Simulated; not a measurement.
# Nb5O9K2, r2SCAN: a self-consistent calculation at fixed positions

Program: an electronic-structure code (development build), plane waves with its own PAW datasets. The cell is a known structure type with other elements put in, at an estimated volume. It was generated, and needn't be a real material.

## Input

Lengths are in Å, energies in eV and positions fractional. Keys for the starting density, mixing and convergence are left out.

```yaml
crystal:
  lattice:
    - [4.188883, 0.0, 0.0]
    - [0.0, 4.188883, 0.0]
    - [0.0, 0.0, 12.284551]
  atoms:
    - { symbol: Nb, position: [0.0, 0.5, 0.5] }
    - { symbol: Nb, position: [0.5, 0.0, 0.5] }
    - { symbol: O, position: [0.0, 0.0, 0.5] }
    - { symbol: O, position: [0.5, 0.5, 0.153] }
    - { symbol: O, position: [0.5, 0.5, 0.847] }
    - { symbol: K, position: [0.0, 0.0, 0.1636] }
    - { symbol: K, position: [0.0, 0.0, 0.8364] }
    - { symbol: Nb, position: [0.5, 0.5, 0.3296] }
    - { symbol: Nb, position: [0.5, 0.5, 0.6704] }
    - { symbol: Nb, position: [0.5, 0.5, 0.0] }
    - { symbol: O, position: [0.5, 0.0, 0.0] }
    - { symbol: O, position: [0.0, 0.5, 0.0] }
    - { symbol: O, position: [0.5, 0.0, 0.306] }
    - { symbol: O, position: [0.0, 0.5, 0.306] }
    - { symbol: O, position: [0.5, 0.0, 0.694] }
    - { symbol: O, position: [0.0, 0.5, 0.694] }
kpoints:
  mp_grid: { grid: [4, 4, 2], shift: [0.0, 0.0, 0.5] }
magnetization:
  spin_polarized: false
scf:
  occupations: { method: cold, width: 0.0627 }
  lower_state_search: "off"
hamiltonian:
  pseudopotentials: { kind: paw }
  xc: r2scan
basis:
  ecutwfc: 500
```

## Result

- Free energy: -31034.7399 eV per cell, -1939.6712 eV per atom (its zero depends on the PAW datasets)
- Energy extrapolated to zero smearing: -31034.7380 eV per cell
- Valence electrons: 137
- k-points at the start of the run: 6
- Spin: not polarised

Electrons near each atom are the smooth valence density's integral over a sphere (radii in Å: Nb 1.40, O 0.95, K 1.40). The spheres may overlap, only waves up to 11 Å⁻¹ are summed, and the values aren't ionic charges.

| Atom | Electrons |
|---|---|
| Nb 1 | 11.50 |
| Nb 2 | 11.50 |
| O 3 | 5.83 |
| O 4 | 5.75 |
| O 5 | 5.75 |
| K 6 | 7.90 |
| K 7 | 7.90 |
| Nb 8 | 11.35 |
| Nb 9 | 11.35 |
| Nb 10 | 11.83 |
| O 11 | 5.69 |
| O 12 | 5.69 |
| O 13 | 5.67 |
| O 14 | 5.67 |
| O 15 | 5.67 |
| O 16 | 5.67 |

Long-wave Fourier components of the smooth valence density, as its integral over the cell times exp(-iG·r), in electrons:

| h k l | d, Å | Re | Im |
|---|---|---|---|
| 0 0 1 | 12.285 | -10.7 | 0.00 |
| 0 0 2 | 6.142 | 9.65 | 0.00 |
| 0 1 0 | 4.189 | -19.1 | 0.00 |
| 1 0 0 | 4.189 | -19.1 | 0.00 |
| 0 0 3 | 4.095 | 8.44 | 0.00 |
| 0 1 1 | 3.965 | -4.42 | 0.00 |
| 0 1 -1 | 3.965 | -4.42 | 0.00 |
| 1 0 1 | 3.965 | -4.42 | 0.00 |
| 1 0 -1 | 3.965 | -4.42 | 0.00 |
| 0 1 2 | 3.461 | 3.11 | 0.00 |
| 0 1 -2 | 3.461 | 3.11 | 0.00 |
| 1 0 2 | 3.461 | 3.11 | 0.00 |
| 1 0 -2 | 3.461 | 3.11 | 0.00 |
| 0 0 4 | 3.071 | 18.8 | 0.00 |

This state isn't known to be the ground state.
